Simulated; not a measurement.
# F6CoMg, a composed functional: a self-consistent calculation at fixed positions

Program: an electronic-structure code (development build), plane waves with its own PAW datasets. The cell is a known structure type with other elements put in, at an estimated volume. It was generated, and needn't be a real material.

## Input

Lengths are in Å, energies in eV and positions fractional. Keys for the starting density, mixing and convergence are left out.

```yaml
crystal:
  lattice:
    - [5.122165, 0.0, 0.0]
    - [-2.561082, 4.435926, 0.0]
    - [0.0, -2.957281, 4.565155]
  atoms:
    - { symbol: F, position: [0.421, 0.23, 0.249] }
    - { symbol: F, position: [0.019, 0.44, 0.249] }
    - { symbol: F, position: [0.809, 0.828, 0.249] }
    - { symbol: F, position: [0.579, 0.77, 0.751] }
    - { symbol: F, position: [0.981, 0.56, 0.751] }
    - { symbol: F, position: [0.191, 0.172, 0.751] }
    - { symbol: Co, position: [0.5, 0.0, 0.5] }
    - { symbol: Mg, position: [0.0, 0.0, 0.0] }
kpoints:
  mp_grid: { grid: [3, 3, 2], shift: [0, 0, 0] }
magnetization:
  spin_polarized: false
scf:
  occupations: { method: fermi_dirac, width: 0.0375 }
hamiltonian:
  pseudopotentials: { kind: paw }
  xc: { exchange: pbe, correlation: pbe, exx: { coeff: 0.127 } }
basis:
  ecutwfc: 420
```

## Result

The hybrid ran on the mesh above. Its free energy and density were then corrected to a 4×5×4 mesh, by adding the change that a PBE run showed between the two meshes.

- Free energy: -11893.1269 eV per cell, -1486.6409 eV per atom (its zero depends on the PAW datasets)
- Valence electrons: 69
- k-points at the start of the run: 10
- Spin: not polarised

Electrons near each atom are the smooth valence density's integral over a sphere (radii in Å: F 0.96, Co 1.39, Mg 1.40). The spheres may overlap, only waves up to 11 Å⁻¹ are summed, and the values aren't ionic charges.

| Atom | Electrons |
|---|---|
| F 1 | 6.58 |
| F 2 | 6.58 |
| F 3 | 6.58 |
| F 4 | 6.58 |
| F 5 | 6.58 |
| F 6 | 6.58 |
| Co 7 | 15.37 |
| Mg 8 | 10.12 |

Long-wave Fourier components of the smooth valence density, as its integral over the cell times exp(-iG·r), in electrons:

| h k l | d, Å | Re | Im |
|---|---|---|---|
| 0 0 1 | 4.565 | -5.84 | 0.00 |
| 1 -1 0 | 4.220 | 0.03 | 0.00 |
| 0 1 0 | 3.723 | 17.0 | 0.00 |
| 1 0 -1 | 3.723 | 17.0 | 0.00 |
| 1 -1 1 | 3.723 | 17.0 | 0.00 |
| 0 1 -2 | 2.710 | 21.9 | 0.00 |
| 1 -1 -1 | 2.710 | 21.9 | 0.00 |
| 1 0 1 | 2.710 | 21.9 | 0.00 |
| 1 1 -1 | 2.561 | 4.89 | 0.00 |
| 1 -2 1 | 2.561 | 4.89 | 0.00 |
| 2 -1 0 | 2.561 | 4.89 | 0.00 |
| 0 1 1 | 2.331 | -8.79 | 0.00 |
| 1 0 -2 | 2.331 | -8.78 | 0.00 |
| 1 -1 2 | 2.331 | -8.79 | 0.00 |

This state isn't known to be the ground state.
